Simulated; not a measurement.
# Sr2H2I2, r2SCAN: a self-consistent calculation at fixed positions

Program: an electronic-structure code (development build), plane waves with its own PAW datasets. The cell is strained, with displaced atoms. It was generated, and needn't be a real material.

## Input

Lengths are in Å, energies in eV and positions fractional. Keys for the starting density, mixing and convergence are left out.

```yaml
crystal:
  lattice:
    - [4.545503, 0.095677, -0.164838]
    - [0.095677, 4.245517, 0.061928]
    - [-0.318664, 0.119718, 8.55296]
  atoms:
    - { symbol: Sr, position: [0.038161, 0.464014, 0.19513] }
    - { symbol: Sr, position: [0.491497, 0.029419, 0.804969] }
    - { symbol: H, position: [0.036614, 0.04254, 0.992477] }
    - { symbol: H, position: [0.508529, 0.468244, 0.000336] }
    - { symbol: I, position: [0.03713, 0.540352, 0.70273] }
    - { symbol: I, position: [0.49189, 0.001603, 0.297233] }
kpoints:
  mp_grid: { grid: [4, 4, 2], shift: [0.0, 0.0, 0.0] }
magnetization:
  spin_polarized: false
scf:
  occupations: { method: fermi_dirac }
  lower_state_search: "off"
hamiltonian:
  pseudopotentials: { kind: paw }
  xc: r2scan
basis:
  ecutwfc: 500
```

## Result

- Free energy: -22204.7538 eV per cell, -3700.7923 eV per atom (its zero depends on the PAW datasets)
- Energy extrapolated to zero smearing: -22204.7538 eV per cell
- Valence electrons: 56
- k-points at the start of the run: 20
- Spin: not polarised

Electrons near each atom are the smooth valence density's integral over a sphere (radii in Å: Sr 1.40, H 0.66, I 1.40). The spheres may overlap, only waves up to 11 Å⁻¹ are summed, and the values aren't ionic charges.

| Atom | Electrons |
|---|---|
| Sr 1 | 8.02 |
| Sr 2 | 8.00 |
| H 3 | 0.62 |
| H 4 | 0.62 |
| I 5 | 15.22 |
| I 6 | 15.23 |

Long-wave Fourier components of the smooth valence density, as its integral over the cell times exp(-iG·r), in electrons:

| h k l | d, Å | Re | Im |
|---|---|---|---|
| 0 0 1 | 8.533 | -1.19 | 0.06 |
| 1 0 0 | 4.533 | -0.55 | -5.91 |
| 0 0 2 | 4.266 | -29.2 | 0.09 |
| 0 1 0 | 4.241 | 0.45 | 0.05 |
| 1 0 -1 | 4.132 | -1.12 | -12.2 |
| 1 0 1 | 3.885 | 1.10 | 12.5 |
| 0 1 1 | 3.846 | -3.38 | -14.2 |
| 0 1 -1 | 3.752 | 3.12 | 9.84 |
| 1 0 -2 | 3.229 | 1.99 | 21.8 |
| 1 1 0 | 3.169 | -28.1 | 4.95 |
| 0 1 2 | 3.055 | 1.09 | 16.4 |
| 1 -1 0 | 3.029 | -27.4 | -0.03 |
| 1 1 -1 | 2.999 | 9.45 | -2.52 |
| 1 0 2 | 2.997 | -1.25 | -13.6 |

This state isn't known to be the ground state.
